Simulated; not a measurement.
# Sr2Ag2PbAs, a composed functional: a self-consistent calculation at fixed positions

Program: an electronic-structure code (development build), plane waves with its own PAW datasets. The cell is a crystal's, with a point defect. It was generated, and needn't be a real material.

## Input

Lengths are in Å, energies in eV and positions fractional. Keys for the starting density, mixing and convergence are left out.

```yaml
crystal:
  lattice:
    - [4.701071, -0.000335, 0.010279]
    - [-2.350825, 4.08517, -0.012293]
    - [0.018817, -0.015121, 8.47509]
  atoms:
    - { symbol: Sr, position: [0.989606, 0.988147, 0.033157] }
    - { symbol: Sr, position: [0.995439, 0.014469, 0.508324] }
    - { symbol: Ag, position: [0.292817, 0.660244, 0.72598] }
    - { symbol: Ag, position: [0.679693, 0.326338, 0.273797] }
    - { symbol: Pb, position: [0.353459, 0.64733, 0.203868] }
    - { symbol: As, position: [0.629264, 0.287674, 0.731127] }
kpoints:
  mp_grid: { grid: [3, 3, 1], shift: [0, 0, 0] }
magnetization:
  spin_polarized: false
scf:
  occupations: { method: cold, width: 0.0323 }
hamiltonian:
  pseudopotentials: { kind: paw }
  xc:
    exchange: pbe
    correlation: pbe
    exx: { coeff: 0.264, omega: 0.266 }
basis:
  ecutwfc: 420
```

## Result

The hybrid ran on the mesh above. Its free energy and density were then corrected to a 5×5×2 mesh, by adding the change that a PBE run showed between the two meshes.

- Free energy: -39051.9808 eV per cell, -6508.6635 eV per atom (its zero depends on the PAW datasets)
- Valence electrons: 87
- k-points at the start of the run: 5
- Spin: not polarised

Electrons near each atom are the smooth valence density's integral over a sphere (radii in Å: Sr 1.40, Ag 1.40, Pb 1.40, As 1.40). The spheres may overlap, only waves up to 11 Å⁻¹ are summed, and the values aren't ionic charges.

| Atom | Electrons |
|---|---|
| Sr 1 | 8.07 |
| Sr 2 | 8.01 |
| Ag 3 | 18.09 |
| Ag 4 | 18.18 |
| Pb 5 | 12.28 |
| As 6 | 13.99 |

Long-wave Fourier components of the smooth valence density, as its integral over the cell times exp(-iG·r), in electrons:

| h k l | d, Å | Re | Im |
|---|---|---|---|
| 0 0 1 | 8.475 | -3.58 | 0.46 |
| 0 0 2 | 4.237 | -37.2 | -11.7 |
| 0 1 0 | 4.085 | -11.4 | -4.57 |
| 1 -1 0 | 4.075 | -16.1 | -0.77 |
| 1 0 0 | 4.074 | -12.3 | 0.57 |
| 0 1 -1 | 3.685 | 7.27 | 3.76 |
| 1 -1 1 | 3.680 | -1.29 | -2.63 |
| 1 0 1 | 3.675 | 12.2 | -3.84 |
| 0 1 1 | 3.675 | -5.76 | 5.00 |
| 1 0 -1 | 3.669 | -10.8 | -1.58 |
| 1 -1 -1 | 3.664 | 6.66 | 8.66 |
| 0 1 -2 | 2.946 | 18.9 | 3.91 |
| 1 -1 2 | 2.945 | 38.3 | 3.72 |
| 1 0 2 | 2.940 | 18.8 | 0.15 |

This state isn't known to be the ground state.
